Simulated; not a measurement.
# NiPt3, PBE: a self-consistent calculation at fixed positions

Program: an electronic-structure code (development build), plane waves with its own PAW datasets. The cell is a known structure type with other elements put in, then strained and with its atoms displaced. It was generated, and needn't be a real material.

## Input

Lengths are in Å, energies in eV and positions fractional. Keys for the starting density, mixing and convergence are left out.

```yaml
crystal:
  lattice:
    - [3.937906, 8.6e-05, -0.000286]
    - [8.6e-05, 3.9365, -0.000138]
    - [-0.000286, -0.000138, 3.938236]
  atoms:
    - { symbol: Ni, position: [0.996673, 0.04243, 0.023801] }
    - { symbol: Pt, position: [0.996079, 0.491383, 0.529482] }
    - { symbol: Pt, position: [0.518759, 0.000698, 0.518266] }
    - { symbol: Pt, position: [0.511113, 0.485552, 0.032856] }
kpoints:
  mp_grid: { grid: [5, 5, 5], shift: [0.5, 0.5, 0.5] }
magnetization:
  spin_polarized: false
scf:
  occupations: { method: fermi_dirac }
  lower_state_search: "off"
hamiltonian:
  pseudopotentials: { kind: paw }
  xc: pbe
basis:
  ecutwfc: 420
```

## Result

- Free energy: -43408.7847 eV per cell, -10852.1962 eV per atom (its zero depends on the PAW datasets)
- Energy extrapolated to zero smearing: -43408.6522 eV per cell
- Valence electrons: 72
- k-points at the start of the run: 63
- Spin: not polarised

Electrons near each atom are the smooth valence density's integral over a sphere (radii in Å: Ni 1.38, Pt 1.40). The spheres may overlap, only waves up to 11 Å⁻¹ are summed, and the values aren't ionic charges.

| Atom | Electrons |
|---|---|
| Ni 1 | 17.52 |
| Pt 2 | 16.99 |
| Pt 3 | 16.95 |
| Pt 4 | 17.00 |

Long-wave Fourier components of the smooth valence density, as its integral over the cell times exp(-iG·r), in electrons:

| h k l | d, Å | Re | Im |
|---|---|---|---|
| 0 0 1 | 3.938 | 1.75 | -1.01 |
| 1 0 0 | 3.938 | 2.01 | 3.13 |
| 0 1 0 | 3.937 | 1.43 | -5.97 |
| 1 0 -1 | 2.785 | 3.14 | -1.28 |
| 1 0 1 | 2.784 | 3.15 | 0.36 |
| 0 1 -1 | 2.784 | 3.15 | -3.21 |
| 1 1 0 | 2.784 | 2.73 | -2.54 |
| 0 1 1 | 2.784 | 1.95 | -4.25 |
| 1 -1 0 | 2.784 | 2.42 | 3.55 |
| 1 1 -1 | 2.273 | 34.4 | 2.62 |
| 1 -1 -1 | 2.273 | 33.7 | 6.46 |
| 1 -1 1 | 2.273 | 33.9 | -4.62 |
| 1 1 1 | 2.273 | 33.6 | -8.53 |
| 0 0 2 | 1.969 | 27.4 | -9.19 |

This state isn't known to be the ground state.
